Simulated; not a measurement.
# H2I4O2, r2SCAN: a self-consistent calculation at fixed positions

Program: an electronic-structure code (development build), plane waves with its own PAW datasets. The cell is a known structure type with other elements put in, then strained and with its atoms displaced. It was generated, and needn't be a real material.

## Input

Lengths are in Å, energies in eV and positions fractional. Keys for the starting density, mixing and convergence are left out.

```yaml
crystal:
  lattice:
    - [0.004617, 3.658168, 0.007935]
    - [7.2826, -1.819938, -0.016151]
    - [1.891947, -0.012431, -6.830912]
  atoms:
    - { symbol: H, position: [0.99914, 0.99258, 0.705766] }
    - { symbol: H, position: [0.982318, 0.003239, 0.288816] }
    - { symbol: I, position: [0.173893, 0.266979, 0.932886] }
    - { symbol: I, position: [0.871273, 0.751653, 0.07051] }
    - { symbol: I, position: [0.137327, 0.315325, 0.414466] }
    - { symbol: I, position: [0.819682, 0.697199, 0.579376] }
    - { symbol: O, position: [0.506133, 0.994709, 0.699792] }
    - { symbol: O, position: [0.511355, 0.995218, 0.285416] }
kpoints:
  mp_grid: { grid: [5, 3, 3], shift: [0.0, 0.0, 0.5] }
magnetization:
  spin_polarized: false
scf:
  occupations: { method: fermi_dirac, width: 0.1273 }
  lower_state_search: "off"
hamiltonian:
  pseudopotentials: { kind: paw }
  xc: r2scan
total_charge: -2
basis:
  ecutwfc: 500
```

## Result

- Free energy: -31256.8122 eV per cell, -3907.1015 eV per atom (its zero depends on the PAW datasets)
- Energy extrapolated to zero smearing: -31256.5537 eV per cell
- Valence electrons: 84
- k-points at the start of the run: 23
- Spin: not polarised

Electrons near each atom are the smooth valence density's integral over a sphere (radii in Å: H 0.66, I 1.40, O 0.95). The spheres may overlap, only waves up to 11 Å⁻¹ are summed, and the values aren't ionic charges.

| Atom | Electrons |
|---|---|
| H 1 | 0.40 |
| H 2 | 0.41 |
| I 3 | 15.09 |
| I 4 | 15.07 |
| I 5 | 15.07 |
| I 6 | 15.05 |
| O 7 | 5.35 |
| O 8 | 5.35 |

Long-wave Fourier components of the smooth valence density, as its integral over the cell times exp(-iG·r), in electrons:

| h k l | d, Å | Re | Im |
|---|---|---|---|
| 0 1 0 | 7.017 | 0.78 | 0.89 |
| 0 0 1 | 6.828 | -2.28 | -0.95 |
| 0 1 1 | 5.721 | 3.10 | -0.90 |
| 0 1 -1 | 4.345 | 4.97 | -0.57 |
| 1 0 0 | 3.543 | 16.8 | 0.38 |
| 1 -1 0 | 3.537 | 22.5 | 1.75 |
| 0 2 1 | 3.530 | -2.15 | 1.13 |
| 0 2 0 | 3.509 | -28.3 | 4.60 |
| 0 1 2 | 3.457 | 21.2 | -2.40 |
| 0 0 2 | 3.414 | 16.8 | -0.64 |
| 1 -1 -1 | 3.237 | 3.50 | -4.85 |
| 1 0 1 | 3.230 | 2.07 | -5.78 |
| 1 0 -1 | 3.066 | 4.60 | -0.86 |
| 1 -1 1 | 3.052 | 9.42 | -1.39 |

This state isn't known to be the ground state.
